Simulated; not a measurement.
# F6WCs, r2SCAN with spin-orbit coupling: a self-consistent calculation at fixed positions

Program: an electronic-structure code (development build), plane waves with its own PAW datasets. The cell is a known structure type with other elements put in, at an estimated volume. It was generated, and needn't be a real material.

## Input

Lengths are in Å, energies in eV and positions fractional. Keys for the starting density, mixing and convergence are left out.

```yaml
crystal:
  lattice:
    - [0.0, 4.406136, 4.406136]
    - [4.406136, 0.0, 4.406136]
    - [4.406136, 4.406136, 0.0]
  atoms:
    - { symbol: F, position: [0.788, 0.212, 0.212] }
    - { symbol: F, position: [0.212, 0.788, 0.212] }
    - { symbol: F, position: [0.212, 0.788, 0.788] }
    - { symbol: F, position: [0.788, 0.212, 0.788] }
    - { symbol: F, position: [0.212, 0.212, 0.788] }
    - { symbol: F, position: [0.788, 0.788, 0.212] }
    - { symbol: W, position: [0.0, 0.0, 0.0] }
    - { symbol: Cs, position: [0.5, 0.5, 0.5] }
kpoints:
  mp_grid: { grid: [4, 4, 4], shift: [0.0, 0.0, 0.0] }
magnetization:
  noncollinear: true
  spin_orbit: true
scf:
  occupations: { method: fermi_dirac }
hamiltonian:
  pseudopotentials: { kind: paw_fr }
  xc: r2scan
basis:
  ecutwfc: 500
```

## Result

- Free energy: -20908.7658 eV per cell, -2613.5957 eV per atom (its zero depends on the PAW datasets)
- Energy extrapolated to zero smearing: -20908.6555 eV per cell
- Valence electrons: 65
- k-points at the start of the run: 8
- Spin: spinor wavefunctions, with every site's spin moment under 0.01 μB

Electrons near each atom are the smooth valence density's integral over a sphere (radii in Å: F 0.96, W 1.40, Cs 1.40). The spheres may overlap, only waves up to 11 Å⁻¹ are summed, and the values aren't ionic charges.

| Atom | Electrons |
|---|---|
| F 1 | 6.81 |
| F 2 | 6.81 |
| F 3 | 6.81 |
| F 4 | 6.81 |
| F 5 | 6.81 |
| F 6 | 6.81 |
| W 7 | 13.73 |
| Cs 8 | 6.85 |

Long-wave Fourier components of the smooth valence density, as its integral over the cell times exp(-iG·r), in electrons:

| h k l | d, Å | Re | Im |
|---|---|---|---|
| 0 0 1 | 5.088 | 13.7 | 0.00 |
| 0 1 0 | 5.088 | 13.7 | 0.00 |
| 1 0 0 | 5.088 | 13.7 | 0.00 |
| 1 1 1 | 5.088 | 13.7 | 0.00 |
| 0 1 1 | 4.406 | 29.0 | 0.00 |
| 1 0 1 | 4.406 | 29.0 | 0.00 |
| 1 1 0 | 4.406 | 29.0 | 0.00 |
| 0 1 -1 | 3.116 | 1.97 | 0.00 |
| 1 0 -1 | 3.116 | 1.97 | 0.00 |
| 1 1 2 | 3.116 | 1.97 | 0.00 |
| 1 2 1 | 3.116 | 1.97 | 0.00 |
| 1 -1 0 | 3.116 | 1.97 | 0.00 |
| 2 1 1 | 3.116 | 1.97 | 0.00 |
| 0 1 2 | 2.657 | 2.05 | 0.00 |

A later search on this cell and these settings reached a state 18 meV per atom lower, so the state above isn't the ground state.
